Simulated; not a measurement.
# ReF6K2, r2SCAN0: a self-consistent calculation at fixed positions

Program: an electronic-structure code (development build), plane waves with its own PAW datasets. The cell matches entry 2242480 of the Crystallography Open Database, at 1.029 times its volume per atom.

## Input

Lengths are in Å, energies in eV and positions fractional. Keys for the starting density, mixing and convergence are left out.

```yaml
crystal:
  lattice:
    - [2.944878, 5.100675, 0.0]
    - [-2.944878, 5.100675, 0.0]
    - [0.0, 0.0, 4.589446]
  atoms:
    - { symbol: Re, position: [0.0, 0.0, 0.0] }
    - { symbol: F, position: [0.3254, 0.8373, 0.2299] }
    - { symbol: F, position: [0.8373, 0.3254, 0.2299] }
    - { symbol: F, position: [0.8373, 0.8373, 0.2299] }
    - { symbol: F, position: [0.1627, 0.1627, 0.7701] }
    - { symbol: F, position: [0.1627, 0.6746, 0.7701] }
    - { symbol: F, position: [0.6746, 0.1627, 0.7701] }
    - { symbol: K, position: [0.3333, 0.3334, 0.2955] }
    - { symbol: K, position: [0.6667, 0.6666, 0.7045] }
kpoints:
  mp_grid: { grid: [2, 2, 3], shift: [0, 0, 0] }
magnetization:
  spin_polarized: false
scf:
  occupations: { method: fermi_dirac, width: 0.0368 }
hamiltonian:
  pseudopotentials: { kind: paw }
  xc: r2scan0
basis:
  ecutwfc: 500
```

## Result

The hybrid ran on the mesh above. Its free energy and density were then corrected to a 4×4×4 mesh, by adding the change that an r2SCAN run showed between the two meshes.

- Free energy: -18822.4286 eV per cell, -2091.3810 eV per atom (its zero depends on the PAW datasets)
- Valence electrons: 75
- k-points at the start of the run: 6
- Spin: not polarised

Electrons near each atom are the smooth valence density's integral over a sphere (radii in Å: Re 1.40, F 0.96, K 1.40). The spheres may overlap, only waves up to 11 Å⁻¹ are summed, and the values aren't ionic charges.

| Atom | Electrons |
|---|---|
| Re 1 | 14.00 |
| F 2 | 6.77 |
| F 3 | 6.78 |
| F 4 | 6.77 |
| F 5 | 6.77 |
| F 6 | 6.78 |
| F 7 | 6.77 |
| K 8 | 7.81 |
| K 9 | 7.81 |

Long-wave Fourier components of the smooth valence density, as its integral over the cell times exp(-iG·r), in electrons:

| h k l | d, Å | Re | Im |
|---|---|---|---|
| 0 1 0 | 5.101 | 12.2 | 0.00 |
| 1 0 0 | 5.101 | 12.2 | 0.00 |
| 1 1 0 | 5.101 | 12.2 | 0.00 |
| 0 0 1 | 4.589 | 11.9 | 0.00 |
| 0 1 1 | 3.412 | 11.6 | 0.00 |
| 0 1 -1 | 3.412 | 11.0 | 0.00 |
| 1 0 1 | 3.412 | 11.5 | 0.00 |
| 1 0 -1 | 3.412 | 11.2 | 0.00 |
| 1 1 1 | 3.412 | 11.2 | 0.00 |
| 1 1 -1 | 3.412 | 11.5 | 0.00 |
| 1 -1 0 | 2.945 | 6.96 | 0.00 |
| 1 2 0 | 2.945 | 6.96 | 0.00 |
| 2 1 0 | 2.945 | 7.18 | 0.00 |
| 0 2 0 | 2.550 | -12.5 | 0.00 |

This state isn't known to be the ground state.
